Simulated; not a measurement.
# SnNi2Cu, a composed functional: a self-consistent calculation at fixed positions

Program: an electronic-structure code (development build), plane waves with its own PAW datasets. The cell matches entry 1525446 of the Crystallography Open Database, at 0.993 times its volume per atom.

## Input

Lengths are in Å, energies in eV and positions fractional. Keys for the starting density, mixing and convergence are left out.

```yaml
crystal:
  lattice:
    - [0.0, 2.958929, 2.958929]
    - [2.958929, 0.0, 2.958929]
    - [2.958929, 2.958929, 0.0]
  atoms:
    - { symbol: Sn, position: [0.5, 0.5, 0.5] }
    - { symbol: Ni, position: [0.25, 0.25, 0.25], spin: 2.0 }
    - { symbol: Ni, position: [0.75, 0.75, 0.75], spin: 2.0 }
    - { symbol: Cu, position: [0.0, 0.0, 0.0], spin: 1.0 }
kpoints:
  mp_grid: { grid: [5, 5, 5], shift: [0, 0, 0] }
magnetization:
  spin_polarized: true
scf:
  occupations: { method: fermi_dirac }
hamiltonian:
  pseudopotentials: { kind: paw }
  xc: { preset: r2scan0, exx: 0.086 }
basis:
  ecutwfc: 500
```

## Result

- Free energy: -24357.9582 eV per cell, -6089.4895 eV per atom (its zero depends on the PAW datasets)
- Energy extrapolated to zero smearing: -24357.9432 eV per cell
- Valence electrons: 69
- k-points at the start of the run: 10
- Spin: collinear, with every site's spin moment under 0.01 μB

Electrons near each atom are the smooth valence density's integral over a sphere (radii in Å: Sn 1.40, Ni 1.38, Cu 1.40). The spheres may overlap, only waves up to 11 Å⁻¹ are summed, and the values aren't ionic charges.

| Atom | Electrons |
|---|---|
| Sn 1 | 12.65 |
| Ni 2 | 17.97 |
| Ni 3 | 17.97 |
| Cu 4 | 18.95 |

Long-wave Fourier components of the smooth valence density, as its integral over the cell times exp(-iG·r), in electrons:

| h k l | d, Å | Re | Im |
|---|---|---|---|
| 0 0 1 | 3.417 | 6.38 | 0.00 |
| 0 1 0 | 3.417 | 6.38 | 0.00 |
| 1 0 0 | 3.417 | 6.38 | 0.00 |
| 1 1 1 | 3.417 | 6.38 | 0.00 |
| 0 1 1 | 2.959 | -4.63 | 0.00 |
| 1 0 1 | 2.959 | -4.63 | 0.00 |
| 1 1 0 | 2.959 | -4.63 | 0.00 |
| 0 1 -1 | 2.092 | 39.2 | 0.00 |
| 1 0 -1 | 2.092 | 39.2 | 0.00 |
| 1 1 2 | 2.092 | 39.2 | 0.00 |
| 1 -1 0 | 2.092 | 39.2 | 0.00 |
| 1 2 1 | 2.092 | 39.2 | 0.00 |
| 2 1 1 | 2.092 | 39.2 | 0.00 |
| 0 1 2 | 1.784 | 5.93 | 0.00 |

This state isn't known to be the ground state.
